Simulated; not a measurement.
# Ge2TiY2, r2SCAN: a self-consistent calculation at fixed positions

Program: an electronic-structure code (development build), plane waves with its own PAW datasets. The cell is a crystal's, with a point defect. It was generated, and needn't be a real material.

## Input

Lengths are in Å, energies in eV and positions fractional. Keys for the starting density, mixing and convergence are left out.

```yaml
crystal:
  lattice:
    - [-0.047969, 4.043739, -0.044905]
    - [4.038176, -0.047969, 0.148626]
    - [1.715067, 2.082492, -7.426271]
  atoms:
    - { symbol: Ge, position: [0.20198, 0.09596, 0.727097] }
    - { symbol: Ge, position: [0.822898, 0.892637, 0.291547] }
    - { symbol: Ti, position: [0.551919, 0.000435, 0.991077] }
    - { symbol: "Y", position: [0.323033, 0.40606, 0.347831] }
    - { symbol: "Y", position: [0.626821, 0.719848, 0.639216] }
kpoints:
  mp_grid: { grid: [5, 5, 3], shift: [0.0, 0.5, 0.5] }
magnetization:
  spin_polarized: false
scf:
  occupations: { method: fermi_dirac, width: 0.0556 }
  lower_state_search: "off"
hamiltonian:
  pseudopotentials: { kind: paw }
  xc: r2scan
basis:
  ecutwfc: 500
```

## Result

- Free energy: -18829.9335 eV per cell, -3765.9867 eV per atom (its zero depends on the PAW datasets)
- Energy extrapolated to zero smearing: -18829.9082 eV per cell
- Valence electrons: 62
- k-points at the start of the run: 38
- Spin: not polarised

Electrons near each atom are the smooth valence density's integral over a sphere (radii in Å: Ge 1.40, Ti 1.40, Y 1.40). The spheres may overlap, only waves up to 11 Å⁻¹ are summed, and the values aren't ionic charges.

| Atom | Electrons |
|---|---|
| Ge 1 | 13.28 |
| Ge 2 | 13.22 |
| Ti 3 | 10.45 |
| Y 4 | 8.93 |
| Y 5 | 9.17 |

Long-wave Fourier components of the smooth valence density, as its integral over the cell times exp(-iG·r), in electrons:

| h k l | d, Å | Re | Im |
|---|---|---|---|
| 0 0 1 | 7.462 | -5.98 | 0.45 |
| 0 1 0 | 3.964 | 19.7 | 3.60 |
| 1 0 1 | 3.923 | 6.36 | -1.07 |
| 1 0 0 | 3.881 | -7.63 | 0.95 |
| 0 1 1 | 3.820 | 13.6 | 1.74 |
| 0 0 2 | 3.731 | -15.0 | 3.02 |
| 0 1 -1 | 3.250 | 2.74 | -6.79 |
| 1 0 2 | 3.170 | -11.2 | 6.89 |
| 1 0 -1 | 3.105 | -15.6 | 4.40 |
| 0 1 2 | 3.024 | -2.40 | -0.79 |
| 1 -1 0 | 2.886 | 17.9 | 5.54 |
| 1 1 1 | 2.822 | 21.1 | -1.81 |
| 1 -1 1 | 2.756 | -5.30 | -2.66 |
| 1 1 0 | 2.672 | -14.2 | 3.01 |

This state isn't known to be the ground state.
